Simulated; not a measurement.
# PtH6Zn, r2SCAN: a self-consistent calculation at fixed positions

Program: an electronic-structure code (development build), plane waves with its own PAW datasets. The cell is a known structure type with other elements put in, then strained and with its atoms displaced. It was generated, and needn't be a real material.

## Input

Lengths are in Å, energies in eV and positions fractional. Keys for the starting density, mixing and convergence are left out.

```yaml
crystal:
  lattice:
    - [2.19782, 3.935903, -0.065009]
    - [-2.302236, 3.996187, -0.021076]
    - [-0.005834, -2.690005, 4.222465]
  atoms:
    - { symbol: Pt, position: [0.998141, 0.033634, 0.001794] }
    - { symbol: H, position: [0.261985, 0.677193, 0.764579] }
    - { symbol: H, position: [0.89127, 0.234525, 0.75724] }
    - { symbol: H, position: [0.671483, 0.853841, 0.766845] }
    - { symbol: H, position: [0.770617, 0.346265, 0.263269] }
    - { symbol: H, position: [0.094727, 0.814189, 0.256825] }
    - { symbol: H, position: [0.400937, 0.155414, 0.295656] }
    - { symbol: Zn, position: [0.494672, 0.503483, 0.49582] }
kpoints:
  mp_grid: { grid: [5, 5, 4], shift: [0.0, 0.5, 0.0] }
magnetization:
  spin_polarized: false
scf:
  occupations: { method: cold, width: 0.0361 }
  lower_state_search: "off"
hamiltonian:
  pseudopotentials: { kind: paw }
  xc: r2scan
basis:
  ecutwfc: 500
```

## Result

- Free energy: -15956.8843 eV per cell, -1994.6105 eV per atom (its zero depends on the PAW datasets)
- Energy extrapolated to zero smearing: -15956.8842 eV per cell
- Valence electrons: 36
- k-points at the start of the run: 51
- Spin: not polarised

Electrons near each atom are the smooth valence density's integral over a sphere (radii in Å: Pt 1.40, H 0.66, Zn 1.40). The spheres may overlap, only waves up to 11 Å⁻¹ are summed, and the values aren't ionic charges.

| Atom | Electrons |
|---|---|
| Pt 1 | 17.22 |
| H 2 | 0.69 |
| H 3 | 0.73 |
| H 4 | 0.68 |
| H 5 | 0.71 |
| H 6 | 0.66 |
| H 7 | 0.69 |
| Zn 8 | 11.36 |

Long-wave Fourier components of the smooth valence density, as its integral over the cell times exp(-iG·r), in electrons:

| h k l | d, Å | Re | Im |
|---|---|---|---|
| 0 0 1 | 4.192 | 3.89 | -0.40 |
| 1 1 -1 | 3.805 | 3.22 | -2.32 |
| 0 1 0 | 3.783 | 3.77 | -2.55 |
| 1 0 0 | 3.668 | 3.71 | 0.10 |
| 0 1 -1 | 3.340 | 21.2 | -2.42 |
| 1 0 -1 | 3.337 | 21.2 | 0.40 |
| 1 1 0 | 3.320 | 21.2 | -2.13 |
| 1 1 -2 | 2.491 | 15.3 | -1.66 |
| 0 1 1 | 2.470 | 15.0 | -1.67 |
| 1 0 1 | 2.407 | 15.4 | 0.64 |
| 1 2 -1 | 2.306 | 13.1 | -3.08 |
| 2 1 -1 | 2.252 | 13.0 | -0.77 |
| 1 -1 0 | 2.249 | 13.4 | 1.95 |
| 1 0 -2 | 2.136 | -0.01 | 0.35 |

This state isn't known to be the ground state.
